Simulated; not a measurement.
# Ge4Ca2Be4, PBE: a self-consistent calculation at fixed positions

Program: an electronic-structure code (development build), plane waves with its own PAW datasets. The cell matches entry 7222659 of the Crystallography Open Database, at 0.993 times its volume per atom.

## Input

Lengths are in Å, energies in eV and positions fractional. Keys for the starting density, mixing and convergence are left out.

```yaml
crystal:
  lattice:
    - [4.010458, 0.0, 0.0]
    - [0.0, 4.010458, 0.0]
    - [0.0, 0.0, 9.896454]
  atoms:
    - { symbol: Ge, position: [0.25, 0.25, 0.368] }
    - { symbol: Ge, position: [0.75, 0.75, 0.632] }
    - { symbol: Ca, position: [0.25, 0.25, 0.749] }
    - { symbol: Ca, position: [0.75, 0.75, 0.251] }
    - { symbol: Be, position: [0.25, 0.25, 0.108] }
    - { symbol: Be, position: [0.75, 0.75, 0.892] }
    - { symbol: Ge, position: [0.75, 0.25, 0.0] }
    - { symbol: Ge, position: [0.25, 0.75, 0.0] }
    - { symbol: Be, position: [0.75, 0.25, 0.5] }
    - { symbol: Be, position: [0.25, 0.75, 0.5] }
kpoints:
  mp_grid: { grid: [5, 5, 2], shift: [0.5, 0.5, 0.0] }
magnetization:
  spin_polarized: false
scf:
  occupations: { method: fermi_dirac }
  lower_state_search: "off"
hamiltonian:
  pseudopotentials: { kind: paw }
  xc: pbe
basis:
  ecutwfc: 420
```

## Result

- Free energy: -21186.7447 eV per cell, -2118.6745 eV per atom (its zero depends on the PAW datasets)
- Energy extrapolated to zero smearing: -21186.7129 eV per cell
- Valence electrons: 84
- k-points at the start of the run: 12
- Spin: not polarised

Electrons near each atom are the smooth valence density's integral over a sphere (radii in Å: Ge 1.40, Ca 1.40, Be 1.31). The spheres may overlap, only waves up to 11 Å⁻¹ are summed, and the values aren't ionic charges.

| Atom | Electrons |
|---|---|
| Ge 1 | 13.09 |
| Ge 2 | 13.09 |
| Ca 3 | 8.52 |
| Ca 4 | 8.52 |
| Be 5 | 2.17 |
| Be 6 | 2.17 |
| Ge 7 | 13.17 |
| Ge 8 | 13.17 |
| Be 9 | 1.85 |
| Be 10 | 1.85 |

Long-wave Fourier components of the smooth valence density, as its integral over the cell times exp(-iG·r), in electrons:

| h k l | d, Å | Re | Im |
|---|---|---|---|
| 0 0 1 | 9.896 | 7.78 | 0.00 |
| 0 0 2 | 4.948 | 9.44 | 0.00 |
| 0 1 1 | 3.717 | -4.05 | 0.00 |
| 0 1 -1 | 3.717 | 4.05 | 0.00 |
| 1 0 1 | 3.717 | -4.05 | 0.00 |
| 1 0 -1 | 3.717 | 4.05 | 0.00 |
| 0 0 3 | 3.299 | 34.8 | 0.00 |
| 0 1 2 | 3.116 | 18.3 | 0.00 |
| 0 1 -2 | 3.116 | -18.3 | 0.00 |
| 1 0 2 | 3.116 | 18.3 | 0.00 |
| 1 0 -2 | 3.116 | -18.3 | 0.00 |
| 1 1 0 | 2.836 | -10.6 | 0.00 |
| 1 -1 0 | 2.836 | 10.6 | 0.00 |
| 1 1 1 | 2.726 | 29.2 | 0.00 |

This state isn't known to be the ground state.
